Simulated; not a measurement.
# Se4GeCdCu2, PBE: a self-consistent calculation at fixed positions

Program: an electronic-structure code (development build), plane waves with its own PAW datasets. The cell is a known structure type with other elements put in, then strained and with its atoms displaced. It was generated, and needn't be a real material.

## Input

Lengths are in Å, energies in eV and positions fractional. Keys for the starting density, mixing and convergence are left out.

```yaml
crystal:
  lattice:
    - [0.007295, 5.830721, 0.02292]
    - [5.83459, 0.007295, -0.001344]
    - [2.922256, 2.896606, -5.708449]
  atoms:
    - { symbol: Se, position: [0.377007, 0.397026, 0.759965] }
    - { symbol: Se, position: [0.618389, 0.129382, 0.273538] }
    - { symbol: Se, position: [0.894443, 0.895298, 0.701824] }
    - { symbol: Se, position: [0.113859, 0.564731, 0.305624] }
    - { symbol: Ge, position: [0.533696, 0.448623, 0.994718] }
    - { symbol: Cd, position: [0.015625, 0.98935, 0.997049] }
    - { symbol: Cu, position: [0.753597, 0.289551, 0.494535] }
    - { symbol: Cu, position: [0.272414, 0.751485, 0.504199] }
kpoints:
  mp_grid: { grid: [4, 4, 3], shift: [0.0, 0.5, 0.0] }
magnetization:
  spin_polarized: false
scf:
  occupations: { method: cold, width: 0.1444 }
  lower_state_search: "off"
hamiltonian:
  pseudopotentials: { kind: paw }
  xc: pbe
basis:
  ecutwfc: 420
```

## Result

- Free energy: -47677.8234 eV per cell, -5959.7279 eV per atom (its zero depends on the PAW datasets)
- Energy extrapolated to zero smearing: -47677.8242 eV per cell
- Valence electrons: 136
- k-points at the start of the run: 24
- Spin: not polarised

Electrons near each atom are the smooth valence density's integral over a sphere (radii in Å: Se 1.40, Ge 1.40, Cd 1.40, Cu 1.40). The spheres may overlap, only waves up to 11 Å⁻¹ are summed, and the values aren't ionic charges.

| Atom | Electrons |
|---|---|
| Se 1 | 15.16 |
| Se 2 | 15.15 |
| Se 3 | 14.98 |
| Se 4 | 15.11 |
| Ge 5 | 12.88 |
| Cd 6 | 18.70 |
| Cu 7 | 18.73 |
| Cu 8 | 18.55 |

Long-wave Fourier components of the smooth valence density, as its integral over the cell times exp(-iG·r), in electrons:

| h k l | d, Å | Re | Im |
|---|---|---|---|
| 0 0 1 | 5.719 | -15.4 | 0.90 |
| 1 0 0 | 5.211 | 4.69 | 0.12 |
| 0 1 1 | 5.198 | 3.37 | -4.49 |
| 0 1 0 | 5.196 | -1.60 | -6.50 |
| 1 0 1 | 5.178 | 4.64 | -0.13 |
| 1 1 1 | 4.129 | -4.97 | 9.69 |
| 1 -1 0 | 4.119 | -6.39 | -5.07 |
| 1 1 0 | 3.356 | 53.7 | 39.2 |
| 1 -1 -1 | 3.352 | 54.6 | -52.2 |
| 1 1 2 | 3.340 | 48.9 | -48.7 |
| 1 -1 1 | 3.333 | 56.5 | 38.0 |
| 1 0 -1 | 3.203 | -1.53 | -1.07 |
| 0 1 2 | 3.192 | 9.40 | -7.20 |
| 0 1 -1 | 3.191 | 11.9 | -7.19 |

This state isn't known to be the ground state.
